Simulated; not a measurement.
# Si4O2N4, a composed functional: a self-consistent calculation at fixed positions

Program: an electronic-structure code (development build), plane waves with its own PAW datasets. The cell matches entry 1001781 of the Crystallography Open Database, at 0.988 times its volume per atom.

## Input

Lengths are in Å, energies in eV and positions fractional. Keys for the starting density, mixing and convergence are left out.

```yaml
crystal:
  lattice:
    - [4.42378336, 2.74967714, 0.0]
    - [4.42378336, -2.74967714, 0.0]
    - [0.0, 0.0, -4.85301583]
  atoms:
    - { symbol: Si, position: [0.33, 0.032, 0.729] }
    - { symbol: Si, position: [0.67, 0.968, 0.229] }
    - { symbol: Si, position: [0.968, 0.67, 0.729] }
    - { symbol: Si, position: [0.032, 0.33, 0.229] }
    - { symbol: O, position: [0.204, 0.796, 0.77] }
    - { symbol: O, position: [0.796, 0.204, 0.27] }
    - { symbol: "N", position: [0.3465, 0.0931, 0.374] }
    - { symbol: "N", position: [0.6535, 0.9069, 0.874] }
    - { symbol: "N", position: [0.9069, 0.6535, 0.374] }
    - { symbol: "N", position: [0.0931, 0.3465, 0.874] }
kpoints:
  mp_grid: { grid: [4, 4, 4], shift: [0.5, 0.5, 0.0] }
magnetization:
  spin_polarized: false
scf:
  occupations: { method: fermi_dirac, width: 0.0977 }
  lower_state_search: "off"
hamiltonian:
  pseudopotentials: { kind: paw }
  xc: { exchange: r2scan, correlation: pbesol }
basis:
  ecutwfc: 500
```

## Result

- Free energy: -5262.7461 eV per cell, -526.2746 eV per atom (its zero depends on the PAW datasets)
- Energy extrapolated to zero smearing: -5262.7461 eV per cell
- Valence electrons: 48
- k-points at the start of the run: 18
- Spin: not polarised

Electrons near each atom are the smooth valence density's integral over a sphere (radii in Å: Si 1.40, O 0.95, N 1.02). The spheres may overlap, only waves up to 11 Å⁻¹ are summed, and the values aren't ionic charges.

| Atom | Electrons |
|---|---|
| Si 1 | 6.17 |
| Si 2 | 6.17 |
| Si 3 | 6.17 |
| Si 4 | 6.17 |
| O 5 | 6.01 |
| O 6 | 6.01 |
| N 7 | 5.46 |
| N 8 | 5.46 |
| N 9 | 5.46 |
| N 10 | 5.46 |

Long-wave Fourier components of the smooth valence density, as its integral over the cell times exp(-iG·r), in electrons:

| h k l | d, Å | Re | Im |
|---|---|---|---|
| 1 0 0 | 4.671 | 7.47 | 0.00 |
| 0 1 0 | 4.671 | 7.47 | 0.00 |
| 1 1 0 | 4.424 | -10.4 | 0.00 |
| 0 1 1 | 3.365 | -9.30 | -0.55 |
| 0 1 -1 | 3.365 | 9.30 | -0.55 |
| 1 0 1 | 3.365 | 9.30 | 0.55 |
| 1 0 -1 | 3.365 | -9.30 | 0.55 |
| 1 -1 0 | 2.750 | -8.32 | 0.00 |
| 1 2 0 | 2.599 | -3.63 | 0.00 |
| 2 1 0 | 2.599 | -3.63 | 0.00 |
| 0 0 2 | 2.426 | -9.39 | 13.5 |
| 1 -1 1 | 2.392 | -2.65 | 8.01 |
| 1 -1 -1 | 2.392 | 2.65 | 8.01 |
| 2 0 0 | 2.335 | -5.81 | 0.00 |

This state isn't known to be the ground state.
